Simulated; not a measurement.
# SiMn3HgH, r2SCAN: a self-consistent calculation at fixed positions

Program: an electronic-structure code (development build), plane waves with its own PAW datasets. The cell is a crystal's, with a point defect. It was generated, and needn't be a real material.

## Input

Lengths are in Å, energies in eV and positions fractional. Keys for the starting density, mixing and convergence are left out.

```yaml
crystal:
  lattice:
    - [4.168348, -0.016656, -0.00046]
    - [-0.016656, 4.20786, -0.003116]
    - [-0.00046, -0.003116, 4.14861]
  atoms:
    - { symbol: Si, position: [0.031652, 0.982255, 0.001649] }
    - { symbol: Mn, position: [0.974078, 0.507516, 0.497177] }
    - { symbol: Mn, position: [0.530528, 0.019361, 0.503083] }
    - { symbol: Mn, position: [0.462806, 0.507683, 0.985255] }
    - { symbol: Hg, position: [0.522789, 0.503455, 0.454931] }
    - { symbol: H, position: [0.959673, 0.946534, 0.374861] }
kpoints:
  mp_grid: { grid: [4, 4, 4], shift: [0.0, 0.5, 0.0] }
magnetization:
  spin_polarized: false
scf:
  occupations: { method: fermi_dirac, width: 0.0298 }
  lower_state_search: "off"
hamiltonian:
  pseudopotentials: { kind: paw }
  xc: r2scan
basis:
  ecutwfc: 500
```

## Result

- Free energy: -26174.7780 eV per cell, -4362.4630 eV per atom (its zero depends on the PAW datasets)
- Energy extrapolated to zero smearing: -26174.7628 eV per cell
- Valence electrons: 70
- k-points at the start of the run: 32
- Spin: not polarised

Electrons near each atom are the smooth valence density's integral over a sphere (radii in Å: Si 1.40, Mn 1.40, Hg 1.40, H 0.66). The spheres may overlap, only waves up to 11 Å⁻¹ are summed, and the values aren't ionic charges.

| Atom | Electrons |
|---|---|
| Si 1 | 3.18 |
| Mn 2 | 16.11 |
| Mn 3 | 15.56 |
| Mn 4 | 15.76 |
| Hg 5 | 21.05 |
| H 6 | 0.72 |

Long-wave Fourier components of the smooth valence density, as its integral over the cell times exp(-iG·r), in electrons:

| h k l | d, Å | Re | Im |
|---|---|---|---|
| 0 1 0 | 4.208 | -25.0 | 0.51 |
| 1 0 0 | 4.168 | -24.4 | 3.47 |
| 0 0 1 | 4.149 | -25.5 | -3.68 |
| 1 -1 0 | 2.973 | 3.20 | -0.40 |
| 0 1 -1 | 2.956 | 1.89 | -1.45 |
| 0 1 1 | 2.952 | 2.29 | 3.39 |
| 1 1 0 | 2.950 | 3.60 | 2.21 |
| 1 0 -1 | 2.941 | 1.28 | -9.72 |
| 1 0 1 | 2.940 | 2.86 | -6.48 |
| 1 -1 1 | 2.418 | 16.0 | 2.43 |
| 1 -1 -1 | 2.416 | 17.3 | 7.24 |
| 1 1 -1 | 2.405 | 17.1 | 3.52 |
| 1 1 1 | 2.402 | 16.2 | -1.05 |
| 0 2 0 | 2.104 | 32.0 | -3.46 |

This state isn't known to be the ground state.
